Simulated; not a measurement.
# Er2IrIn, PBE: a self-consistent calculation at fixed positions

Program: an electronic-structure code (development build), plane waves with its own PAW datasets. The cell is a known structure type with other elements put in, then strained and with its atoms displaced. It was generated, and needn't be a real material.

## Input

Lengths are in Å, energies in eV and positions fractional. Keys for the starting density, mixing and convergence are left out.

```yaml
crystal:
  lattice:
    - [3.442188, -0.031569, -0.01006]
    - [-0.031569, 3.46862, -0.002326]
    - [-0.021908, -0.005067, 7.570936]
  atoms:
    - { symbol: Er, position: [0.491977, 0.461834, 0.204691] }
    - { symbol: Er, position: [0.521901, 0.475142, 0.796025] }
    - { symbol: Ir, position: [0.989719, 0.006915, 0.002151] }
    - { symbol: In, position: [0.978495, 0.941367, 0.524624] }
kpoints:
  mp_grid: { grid: [5, 5, 3], shift: [0.0, 0.5, 0.5] }
magnetization:
  spin_polarized: false
scf:
  occupations: { method: fermi_dirac, width: 0.0902 }
  lower_state_search: "off"
hamiltonian:
  pseudopotentials: { kind: paw }
  xc: pbe
basis:
  ecutwfc: 420
```

## Result

- Free energy: -41707.2439 eV per cell, -10426.8110 eV per atom (its zero depends on the PAW datasets)
- Energy extrapolated to zero smearing: -41706.7735 eV per cell
- Valence electrons: 74
- k-points at the start of the run: 38
- Spin: not polarised

Electrons near each atom are the smooth valence density's integral over a sphere (radii in Å: Er 1.40, Ir 1.40, In 1.40). The spheres may overlap, only waves up to 11 Å⁻¹ are summed, and the values aren't ionic charges.

| Atom | Electrons |
|---|---|
| Er 1 | 20.15 |
| Er 2 | 20.19 |
| Ir 3 | 16.01 |
| In 4 | 11.49 |

Long-wave Fourier components of the smooth valence density, as its integral over the cell times exp(-iG·r), in electrons:

| h k l | d, Å | Re | Im |
|---|---|---|---|
| 0 0 1 | 7.571 | 15.5 | 1.58 |
| 0 0 2 | 3.785 | -7.12 | -2.98 |
| 0 1 0 | 3.468 | -11.8 | -3.68 |
| 1 0 0 | 3.442 | -11.7 | 3.27 |
| 0 1 -1 | 3.155 | -3.51 | -5.74 |
| 0 1 1 | 3.151 | -6.77 | -4.21 |
| 1 0 -1 | 3.140 | -2.87 | -1.17 |
| 1 0 1 | 3.126 | -8.55 | 1.19 |
| 0 1 -2 | 2.559 | 35.2 | 8.37 |
| 0 1 2 | 2.555 | 35.4 | 3.83 |
| 1 0 -2 | 2.554 | 37.0 | 2.63 |
| 1 0 2 | 2.539 | 34.7 | -1.77 |
| 0 0 3 | 2.524 | -17.0 | 2.65 |
| 1 -1 0 | 2.466 | 38.3 | -6.57 |

This state isn't known to be the ground state.
